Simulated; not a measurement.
# Ge2Cd2Br2Se4, a composed functional: a self-consistent calculation at fixed positions

Program: an electronic-structure code (development build), plane waves with its own PAW datasets. The cell is a known structure type with other elements put in, at an estimated volume. It was generated, and needn't be a real material.

## Input

Lengths are in Å, energies in eV and positions fractional. Keys for the starting density, mixing and convergence are left out.

```yaml
crystal:
  lattice:
    - [0.0, 3.953519, 0.0]
    - [6.506058, -1.976759, 0.0]
    - [0.188222, 0.0, -9.714523]
  atoms:
    - { symbol: Ge, position: [0.28673, 0.57346, 0.31185] }
    - { symbol: Ge, position: [0.71327, 0.42654, 0.68815] }
    - { symbol: Cd, position: [0.0, 0.0, 0.0] }
    - { symbol: Cd, position: [0.0, 0.0, 0.5] }
    - { symbol: Br, position: [0.36487, 0.72974, 0.92411] }
    - { symbol: Br, position: [0.63513, 0.27026, 0.07589] }
    - { symbol: Se, position: [0.35424, 0.70848, 0.54971] }
    - { symbol: Se, position: [0.64576, 0.29152, 0.45029] }
    - { symbol: Se, position: [0.91539, 0.83078, 0.25877] }
    - { symbol: Se, position: [0.08461, 0.16922, 0.74123] }
kpoints:
  mp_grid: { grid: [4, 2, 1], shift: [0, 0, 0] }
magnetization:
  spin_polarized: false
scf:
  occupations: { method: fermi_dirac }
hamiltonian:
  pseudopotentials: { kind: paw }
  xc: { exchange: pbesol, correlation: pbesol, exx: { coeff: 0.178 } }
basis:
  ecutwfc: 420
```

## Result

The hybrid ran on the mesh above. Its free energy and density were then corrected to a 5×3×2 mesh, by adding the change that a PBEsol run showed between the two meshes.

- Free energy: -52160.5232 eV per cell, -5216.0523 eV per atom (its zero depends on the PAW datasets)
- Valence electrons: 146
- k-points at the start of the run: 6
- Spin: not polarised

Electrons near each atom are the smooth valence density's integral over a sphere (radii in Å: Ge 1.40, Cd 1.40, Br 1.40, Se 1.40). The spheres may overlap, only waves up to 11 Å⁻¹ are summed, and the values aren't ionic charges.

| Atom | Electrons |
|---|---|
| Ge 1 | 12.58 |
| Ge 2 | 12.58 |
| Cd 3 | 18.65 |
| Cd 4 | 18.77 |
| Br 5 | 6.07 |
| Br 6 | 6.07 |
| Se 7 | 14.96 |
| Se 8 | 14.96 |
| Se 9 | 14.99 |
| Se 10 | 14.99 |

Long-wave Fourier components of the smooth valence density, as its integral over the cell times exp(-iG·r), in electrons:

| h k l | d, Å | Re | Im |
|---|---|---|---|
| 0 0 1 | 9.714 | -29.4 | 0.00 |
| 0 1 0 | 6.505 | 18.7 | 0.00 |
| 0 1 1 | 5.454 | 34.2 | 0.00 |
| 0 1 -1 | 5.357 | -8.00 | 0.00 |
| 0 0 2 | 4.857 | 17.9 | 0.00 |
| 0 1 2 | 3.929 | 25.0 | 0.00 |
| 0 1 -2 | 3.856 | 28.5 | 0.00 |
| 1 0 0 | 3.783 | 26.5 | 0.00 |
| 1 -1 0 | 3.783 | 26.5 | 0.00 |
| 1 -1 -1 | 3.532 | 11.9 | 0.00 |
| 1 0 1 | 3.532 | 11.9 | 0.00 |
| 1 0 -1 | 3.518 | 8.35 | 0.00 |
| 1 -1 1 | 3.518 | 8.34 | 0.00 |
| 0 2 0 | 3.252 | 2.01 | 0.00 |

This state isn't known to be the ground state.
